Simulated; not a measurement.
# CuAu2P2O8, PBE: a self-consistent calculation at fixed positions

Program: an electronic-structure code (development build), plane waves with its own PAW datasets. The cell is a known structure type with other elements put in, at an estimated volume. It was generated, and needn't be a real material.

## Input

Lengths are in Å, energies in eV and positions fractional. Keys for the starting density, mixing and convergence are left out.

```yaml
crystal:
  lattice:
    - [5.002166, 0.0, 0.0]
    - [2.000556, 5.229072, 0.0]
    - [0.407749, 2.017667, 6.51565]
  atoms:
    - { symbol: Cu, position: [0.5, 0.0, 0.5] }
    - { symbol: Au, position: [0.21184, 0.73817, 0.19171] }
    - { symbol: Au, position: [0.78816, 0.26183, 0.80829] }
    - { symbol: P, position: [0.8665, 0.3392, 0.28146] }
    - { symbol: P, position: [0.1335, 0.6608, 0.71854] }
    - { symbol: O, position: [0.1796, 0.3337, 0.3316] }
    - { symbol: O, position: [0.8204, 0.6663, 0.6684] }
    - { symbol: O, position: [0.7335, 0.2257, 0.493] }
    - { symbol: O, position: [0.2665, 0.7743, 0.507] }
    - { symbol: O, position: [0.8902, 0.1502, 0.141] }
    - { symbol: O, position: [0.1098, 0.8498, 0.859] }
    - { symbol: O, position: [0.6756, 0.6372, 0.1722] }
    - { symbol: O, position: [0.3244, 0.3628, 0.8278] }
kpoints:
  mp_grid: { grid: [4, 4, 3], shift: [0.0, 0.5, 0.0] }
magnetization:
  spin_polarized: false
scf:
  occupations: { method: fermi_dirac }
  lower_state_search: "off"
hamiltonian:
  pseudopotentials: { kind: paw }
  xc: pbe
basis:
  ecutwfc: 420
```

## Result

- Free energy: -38968.7153 eV per cell, -2997.5935 eV per atom (its zero depends on the PAW datasets)
- Energy extrapolated to zero smearing: -38968.6019 eV per cell
- Valence electrons: 115
- k-points at the start of the run: 24
- Spin: not polarised

Electrons near each atom are the smooth valence density's integral over a sphere (radii in Å: Cu 1.40, Au 1.40, P 1.39, O 0.95). The spheres may overlap, only waves up to 11 Å⁻¹ are summed, and the values aren't ionic charges.

| Atom | Electrons |
|---|---|
| Cu 1 | 18.57 |
| Au 2 | 17.67 |
| Au 3 | 17.67 |
| P 4 | 8.64 |
| P 5 | 8.64 |
| O 6 | 5.79 |
| O 7 | 5.79 |
| O 8 | 5.80 |
| O 9 | 5.80 |
| O 10 | 5.78 |
| O 11 | 5.78 |
| O 12 | 5.78 |
| O 13 | 5.78 |

Long-wave Fourier components of the smooth valence density, as its integral over the cell times exp(-iG·r), in electrons:

| h k l | d, Å | Re | Im |
|---|---|---|---|
| 0 0 1 | 6.516 | -11.4 | 0.00 |
| 0 1 0 | 4.995 | 6.68 | 0.00 |
| 0 1 1 | 4.690 | 0.32 | 0.00 |
| 1 0 0 | 4.666 | 1.34 | 0.00 |
| 1 1 0 | 4.247 | 18.5 | 0.00 |
| 1 1 1 | 3.945 | 18.8 | 0.00 |
| 1 0 -1 | 3.891 | 35.6 | 0.00 |
| 1 0 1 | 3.703 | 2.98 | 0.00 |
| 0 1 -1 | 3.496 | -27.8 | 0.00 |
| 1 1 -1 | 3.266 | 27.6 | 0.00 |
| 0 0 2 | 3.258 | -9.49 | 0.00 |
| 0 1 2 | 3.195 | 47.5 | 0.00 |
| 1 -1 0 | 2.929 | -35.3 | 0.00 |
| 1 -1 -1 | 2.904 | 8.58 | 0.00 |

This state isn't known to be the ground state.
